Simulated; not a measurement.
# Zn12Sc, a composed functional: a self-consistent calculation at fixed positions

Program: an electronic-structure code (development build), plane waves with its own PAW datasets. The cell matches entry 1527690 of the Crystallography Open Database, at 0.970 times its volume per atom.

## Input

Lengths are in Å, energies in eV and positions fractional. Keys for the starting density, mixing and convergence are left out.

```yaml
crystal:
  lattice:
    - [0.0, 0.0, 5.088655]
    - [4.362977, -4.362977, 2.544328]
    - [4.362977, 4.362977, -2.544328]
  atoms:
    - { symbol: Zn, position: [0.5, 0.0, 0.5] }
    - { symbol: Zn, position: [0.5, 0.5, 0.0] }
    - { symbol: Zn, position: [0.0, 0.0, 0.5] }
    - { symbol: Zn, position: [0.0, 0.5, 0.0] }
    - { symbol: Sc, position: [0.0, 0.0, 0.0] }
    - { symbol: Zn, position: [0.0, 0.361, 0.361] }
    - { symbol: Zn, position: [0.361, 0.639, 0.361] }
    - { symbol: Zn, position: [0.0, 0.639, 0.639] }
    - { symbol: Zn, position: [0.639, 0.361, 0.639] }
    - { symbol: Zn, position: [0.5, 0.777, 0.777] }
    - { symbol: Zn, position: [0.277, 0.223, 0.777] }
    - { symbol: Zn, position: [0.5, 0.223, 0.223] }
    - { symbol: Zn, position: [0.723, 0.777, 0.223] }
kpoints:
  mp_grid: { grid: [4, 3, 3], shift: [0.0, 0.0, 0.0] }
magnetization:
  spin_polarized: false
scf:
  occupations: { method: fermi_dirac }
  lower_state_search: "off"
hamiltonian:
  pseudopotentials: { kind: paw }
  xc: { exchange: { pbe: 0.49, rpw86: 0.51 }, correlation: lyp }
basis:
  ecutwfc: 420
```

## Result

- Free energy: -42157.6780 eV per cell, -3242.8983 eV per atom (its zero depends on the PAW datasets)
- Energy extrapolated to zero smearing: -42157.5961 eV per cell
- Valence electrons: 155
- k-points at the start of the run: 14
- Spin: not polarised

Electrons near each atom are the smooth valence density's integral over a sphere (radii in Å: Zn 1.40, Sc 1.40). The spheres may overlap, only waves up to 11 Å⁻¹ are summed, and the values aren't ionic charges.

| Atom | Electrons |
|---|---|
| Zn 1 | 11.62 |
| Zn 2 | 11.62 |
| Zn 3 | 11.62 |
| Zn 4 | 11.62 |
| Sc 5 | 9.49 |
| Zn 6 | 11.41 |
| Zn 7 | 11.41 |
| Zn 8 | 11.41 |
| Zn 9 | 11.41 |
| Zn 10 | 11.50 |
| Zn 11 | 11.50 |
| Zn 12 | 11.50 |
| Zn 13 | 11.50 |

Long-wave Fourier components of the smooth valence density, as its integral over the cell times exp(-iG·r), in electrons:

| h k l | d, Å | Re | Im |
|---|---|---|---|
| 0 0 1 | 6.170 | -11.2 | 0.00 |
| 0 1 0 | 6.170 | -11.2 | 0.00 |
| 1 0 0 | 4.396 | -8.02 | 0.00 |
| 1 0 -1 | 4.396 | -8.02 | 0.00 |
| 1 1 0 | 4.396 | -8.02 | 0.00 |
| 1 1 -1 | 4.396 | -8.03 | 0.00 |
| 0 1 -1 | 4.363 | -14.1 | 0.00 |
| 0 1 1 | 4.363 | -14.1 | 0.00 |
| 1 0 1 | 3.097 | 5.71 | 0.00 |
| 1 0 -2 | 3.097 | 5.69 | 0.00 |
| 1 1 -2 | 3.097 | 5.69 | 0.00 |
| 1 2 -1 | 3.097 | 5.69 | 0.00 |
| 1 1 1 | 3.097 | 5.71 | 0.00 |
| 1 2 0 | 3.097 | 5.69 | 0.00 |

This state isn't known to be the ground state.
